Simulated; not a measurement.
# Li5O6Re, PBEsol with spin-orbit coupling: a self-consistent calculation at fixed positions

Program: an electronic-structure code (development build), plane waves with its own PAW datasets. The cell is strained, with displaced atoms. It was generated, and needn't be a real material.

## Input

Lengths are in Å, energies in eV and positions fractional. Keys for the starting density, mixing and convergence are left out.

```yaml
crystal:
  lattice:
    - [2.388069, 4.257376, -0.008443]
    - [2.557777, -4.355876, -0.012521]
    - [1.717516, -0.036021, -4.731296]
  atoms:
    - { symbol: Li, position: [0.636386, 0.269097, 0.017233] }
    - { symbol: Li, position: [0.313464, 0.636441, 0.030648] }
    - { symbol: Li, position: [0.832408, 0.140813, 0.506852] }
    - { symbol: Li, position: [0.163442, 0.801783, 0.534237] }
    - { symbol: O, position: [0.548377, 0.88571, 0.241097] }
    - { symbol: O, position: [0.046412, 0.366999, 0.824802] }
    - { symbol: O, position: [0.346338, 0.018078, 0.79241] }
    - { symbol: O, position: [0.925015, 0.650284, 0.241168] }
    - { symbol: O, position: [0.782816, 0.773665, 0.747669] }
    - { symbol: O, position: [0.203472, 0.211851, 0.2443] }
    - { symbol: Li, position: [0.496004, 0.492989, 0.472341] }
    - { symbol: Re, position: [0.027276, 0.011104, 0.985383] }
kpoints:
  mp_grid: { grid: [5, 4, 4], shift: [0.0, 0.5, 0.0] }
magnetization:
  noncollinear: true
  spin_orbit: true
scf:
  occupations: { method: cold, width: 0.1339 }
hamiltonian:
  pseudopotentials: { kind: paw_fr }
  xc: pbesol
basis:
  ecutwfc: 420
```

## Result

- Free energy: -15150.5822 eV per cell, -1262.5485 eV per atom (its zero depends on the PAW datasets)
- Energy extrapolated to zero smearing: -15150.5822 eV per cell
- Valence electrons: 66
- k-points at the start of the run: 40
- Spin: spinor wavefunctions, with every site's spin moment under 0.01 μB

Electrons near each atom are the smooth valence density's integral over a sphere (radii in Å: Li 1.40, O 0.95, Re 1.40). The spheres may overlap, only waves up to 11 Å⁻¹ are summed, and the values aren't ionic charges.

| Atom | Electrons |
|---|---|
| Li 1 | 4.13 |
| Li 2 | 4.26 |
| Li 3 | 3.62 |
| Li 4 | 3.97 |
| O 5 | 5.70 |
| O 6 | 5.83 |
| O 7 | 5.93 |
| O 8 | 5.81 |
| O 9 | 5.71 |
| O 10 | 5.79 |
| Li 11 | 3.56 |
| Re 12 | 15.71 |

Long-wave Fourier components of the smooth valence density, as the integral over the cell of the density times exp(-iG·r), in electrons:

| h k l | d, Å | Re | Im |
|---|---|---|---|
| 0 0 1 | 4.724 | 13.4 | -0.44 |
| 1 -1 0 | 4.304 | 10.2 | -0.86 |
| 0 1 0 | 4.149 | 13.1 | 2.57 |
| 1 0 0 | 4.022 | 11.9 | -3.75 |
| 0 1 1 | 3.743 | 9.02 | -0.96 |
| 1 0 1 | 3.647 | 7.98 | -0.35 |
| 1 -1 -1 | 3.183 | 3.95 | 0.14 |
| 1 -1 1 | 3.180 | 5.19 | -0.28 |
| 0 1 -1 | 2.727 | 4.68 | -4.40 |
| 1 0 -1 | 2.691 | 6.62 | -5.74 |
| 1 -2 0 | 2.482 | 0.54 | -1.03 |
| 1 1 1 | 2.442 | 3.19 | -1.00 |
| 2 -1 0 | 2.401 | 6.34 | -1.26 |
| 0 1 2 | 2.395 | 4.61 | -3.94 |

This state isn't known to be the ground state.
